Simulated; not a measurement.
# IrNaO2, PBE with spin-orbit coupling: a self-consistent calculation at fixed positions

Program: an electronic-structure code (development build), plane waves with its own PAW datasets. The cell is a known structure type with other elements put in, then strained and with its atoms displaced. It was generated, and needn't be a real material.

## Input

Lengths are in Å, energies in eV and positions fractional. Keys for the starting density, mixing and convergence are left out.

```yaml
crystal:
  lattice:
    - [1.460668, 2.588274, 0.002774]
    - [-1.463541, 2.589933, -0.002595]
    - [0.010737, -1.725878, 5.396835]
  atoms:
    - { symbol: Ir, position: [0.57847, 0.485357, 0.527566] }
    - { symbol: Na, position: [0.133686, 0.894093, 0.037145] }
    - { symbol: O, position: [0.204638, 0.352115, 0.727277] }
    - { symbol: O, position: [0.85709, 0.68159, 0.313034] }
kpoints:
  mp_grid: { grid: [7, 7, 4], shift: [0.5, 0.5, 0.5] }
magnetization:
  noncollinear: true
  spin_orbit: true
scf:
  occupations: { method: fermi_dirac }
hamiltonian:
  pseudopotentials: { kind: paw_fr }
  xc: pbe
basis:
  ecutwfc: 420
```

## Result

- Free energy: -14585.2670 eV per cell, -3646.3168 eV per atom (its zero depends on the PAW datasets)
- Energy extrapolated to zero smearing: -14585.2349 eV per cell
- Valence electrons: 38
- k-points at the start of the run: 98
- Spin: spinor wavefunctions, with every site's spin moment under 0.01 μB

Electrons near each atom are the smooth valence density's integral over a sphere (radii in Å: Ir 1.40, Na 1.40, O 0.95). The spheres may overlap, only waves up to 11 Å⁻¹ are summed, and the values aren't ionic charges.

| Atom | Electrons |
|---|---|
| Ir 1 | 16.82 |
| Na 2 | 8.76 |
| O 3 | 5.89 |
| O 4 | 5.79 |

Long-wave Fourier components of the smooth valence density, as its integral over the cell times exp(-iG·r), in electrons:

| h k l | d, Å | Re | Im |
|---|---|---|---|
| 0 0 1 | 5.397 | -9.09 | 0.95 |
| 0 0 2 | 2.698 | 7.05 | -4.08 |
| 1 1 -1 | 2.557 | 0.54 | 1.82 |
| 1 0 0 | 2.515 | 0.41 | -1.43 |
| 0 1 0 | 2.515 | -7.25 | 3.50 |
| 1 1 0 | 2.466 | 6.05 | -1.92 |
| 0 1 -1 | 2.432 | 5.99 | 6.68 |
| 1 0 -1 | 2.426 | 5.01 | -5.43 |
| 1 1 -2 | 2.181 | 17.7 | 1.00 |
| 1 0 1 | 2.158 | 12.5 | -10.5 |
| 0 1 1 | 2.153 | 17.8 | 0.37 |
| 1 1 1 | 2.022 | 1.01 | 0.59 |
| 0 1 -2 | 2.005 | 2.27 | 3.15 |
| 1 0 -2 | 1.998 | -0.51 | -1.07 |

This state isn't known to be the ground state.
